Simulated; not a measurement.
# Al2H6, PBE: a self-consistent calculation at fixed positions

Program: an electronic-structure code (development build), plane waves with its own PAW datasets. The cell is disordered. It was generated, and needn't be a real material.

## Input

Lengths are in Å, energies in eV and positions fractional. Keys for the starting density, mixing and convergence are left out.

```yaml
crystal:
  lattice:
    - [4.849773, 0.158187, -0.240573]
    - [-1.11869, 3.894262, -0.5211]
    - [-0.157472, 0.272501, 3.882613]
  atoms:
    - { symbol: Al, position: [0.218058, 0.594904, 0.268221] }
    - { symbol: Al, position: [0.705783, 0.699468, 0.814557] }
    - { symbol: H, position: [0.177351, 0.283432, 0.748697] }
    - { symbol: H, position: [0.550455, 0.165002, 0.981388] }
    - { symbol: H, position: [0.857855, 0.238173, 0.654922] }
    - { symbol: H, position: [0.084066, 0.051272, 0.110799] }
    - { symbol: H, position: [0.422368, 0.163152, 0.601436] }
    - { symbol: H, position: [0.828863, 0.010146, 0.328287] }
kpoints:
  mp_grid: { grid: [4, 5, 5], shift: [0.0, 0.0, 0.0] }
magnetization:
  spin_polarized: false
scf:
  occupations: { method: cold, width: 0.0119 }
  lower_state_search: "off"
hamiltonian:
  pseudopotentials: { kind: paw }
  xc: pbe
basis:
  ecutwfc: 420
```

## Result

- Free energy: -1163.2904 eV per cell, -145.4113 eV per atom (its zero depends on the PAW datasets)
- Energy extrapolated to zero smearing: -1163.2903 eV per cell
- Valence electrons: 12
- k-points at the start of the run: 51
- Spin: not polarised

Electrons near each atom are the smooth valence density's integral over a sphere (radii in Å: Al 1.40, H 0.66). The spheres may overlap, only waves up to 11 Å⁻¹ are summed, and the values aren't ionic charges.

| Atom | Electrons |
|---|---|
| Al 1 | 1.69 |
| Al 2 | 1.74 |
| H 3 | 0.51 |
| H 4 | 0.52 |
| H 5 | 0.53 |
| H 6 | 0.56 |
| H 7 | 0.51 |
| H 8 | 0.50 |

Long-wave Fourier components of the smooth valence density, as its integral over the cell times exp(-iG·r), in electrons:

| h k l | d, Å | Re | Im |
|---|---|---|---|
| 1 0 0 | 4.696 | 0.31 | 0.05 |
| 0 1 0 | 3.959 | 0.97 | -1.53 |
| 0 0 1 | 3.870 | 0.26 | 0.68 |
| 1 -1 0 | 3.468 | 0.68 | 0.72 |
| 1 0 -1 | 3.149 | 0.18 | 0.54 |
| 0 1 -1 | 2.873 | -1.00 | 0.82 |
| 1 0 1 | 2.848 | -0.13 | -0.71 |
| 1 1 0 | 2.721 | -0.07 | 0.49 |
| 0 1 1 | 2.673 | 1.28 | -0.47 |
| 1 -1 -1 | 2.598 | -0.01 | -0.18 |
| 1 -1 1 | 2.567 | 0.32 | -0.83 |
| 1 1 -1 | 2.349 | -0.14 | 0.85 |
| 2 0 0 | 2.348 | 0.21 | 0.15 |
| 2 -1 0 | 2.275 | 0.30 | 0.28 |

This state isn't known to be the ground state.
